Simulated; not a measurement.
# Be3S3Tb, r2SCAN +U: a self-consistent calculation at fixed positions

Program: an electronic-structure code (development build), plane waves with its own PAW datasets. The cell is a stack of two films. It was generated, and needn't be a real material.

## Input

Lengths are in Å, energies in eV and positions fractional. Keys for the starting density, mixing and convergence are left out.

```yaml
crystal:
  lattice:
    - [3.534692, 0.010757, -0.001266]
    - [-1.480306, -3.220027, 0.008177]
    - [-0.004166, -0.027834, 11.710756]
  atoms:
    - { symbol: Be, position: [0.921509, 0.601375, 0.214087], spin: 0.0 }
    - { symbol: Be, position: [0.672358, 0.025396, 0.453643], spin: 0.0 }
    - { symbol: Be, position: [0.235754, 0.254521, 0.675986], spin: 0.0 }
    - { symbol: S, position: [0.89309, 0.585103, 0.02355], spin: 0.0 }
    - { symbol: S, position: [0.548877, 0.803336, 0.268386], spin: 0.0 }
    - { symbol: S, position: [0.194893, 0.200662, 0.486433], spin: 0.0 }
    - { symbol: Tb, position: [0.209864, 0.173357, 0.888213], spin: 6.0 }
kpoints:
  mp_grid: { grid: [6, 6, 2], shift: [0.0, 0.0, 0.0] }
magnetization:
  spin_polarized: true
scf:
  occupations: { method: fermi_dirac }
hamiltonian:
  pseudopotentials: { kind: paw }
  xc: r2scan
  hubbard:
    projectors: all-electron-ortho-atomic
    sites: [{ species: Tb, l: f, u: 5.84, j: 0.93 }]
total_charge: 2
basis:
  ecutwfc: 500
```

## Result

- Free energy: -12969.8424 eV per cell, -1852.8346 eV per atom (its zero depends on the PAW datasets)
- Energy extrapolated to zero smearing: -12969.8010 eV per cell
- Valence electrons: 41
- k-points at the start of the run: 40
- Spin: collinear
- Total spin moment of the cell: about 0.3 μB

Electrons near each atom are the smooth valence density's integral over a sphere (radii in Å: Be 1.31, S 1.32, Tb 1.40). The spheres may overlap, only waves up to 11 Å⁻¹ are summed, and the values aren't ionic charges. The spin moments are the program's own, from other spheres that don't overlap.

| Atom | Electrons | Spin moment, μB |
|---|---|---|
| Be 1 | 2.11 | 0.00 |
| Be 2 | 2.41 | 0.00 |
| Be 3 | 1.26 | 0.08 |
| S 4 | 5.34 | 0.02 |
| S 5 | 5.33 | 0.01 |
| S 6 | 5.47 | 0.01 |
| Tb 7 | 16.68 | 0.03 |

Eigenvalues of the Hubbard occupation matrices (spin up; spin down):

- Tb 7 4f: 0.00 0.00 0.01 1.00 1.00 1.00 1.00; 0.00 0.00 0.01 1.00 1.00 1.00 1.00

Long-wave Fourier components of the smooth valence density, as its integral over the cell times exp(-iG·r), in electrons:

| h k l | d, Å | Re | Im |
|---|---|---|---|
| 0 0 1 | 11.711 | 11.0 | 3.99 |
| 0 0 2 | 5.855 | 6.61 | 15.4 |
| 0 0 3 | 3.904 | -6.06 | 12.5 |
| 0 1 0 | 3.216 | 5.04 | -9.47 |
| 1 0 0 | 3.207 | 3.93 | -11.5 |
| 0 1 1 | 3.104 | 10.3 | -0.80 |
| 0 1 -1 | 3.097 | -9.88 | -6.88 |
| 1 0 1 | 3.094 | 13.0 | -0.83 |
| 1 0 -1 | 3.092 | -5.04 | -8.55 |
| 1 -1 0 | 2.983 | 12.8 | -2.37 |
| 0 0 4 | 2.928 | -3.24 | 3.17 |
| 1 -1 -1 | 2.893 | 1.58 | -12.6 |
| 1 -1 1 | 2.888 | 8.51 | 2.52 |
| 0 1 2 | 2.824 | 9.19 | 1.29 |

This state isn't known to be the ground state. An open f shell has many self-consistent states, and a run often ends in a higher one.
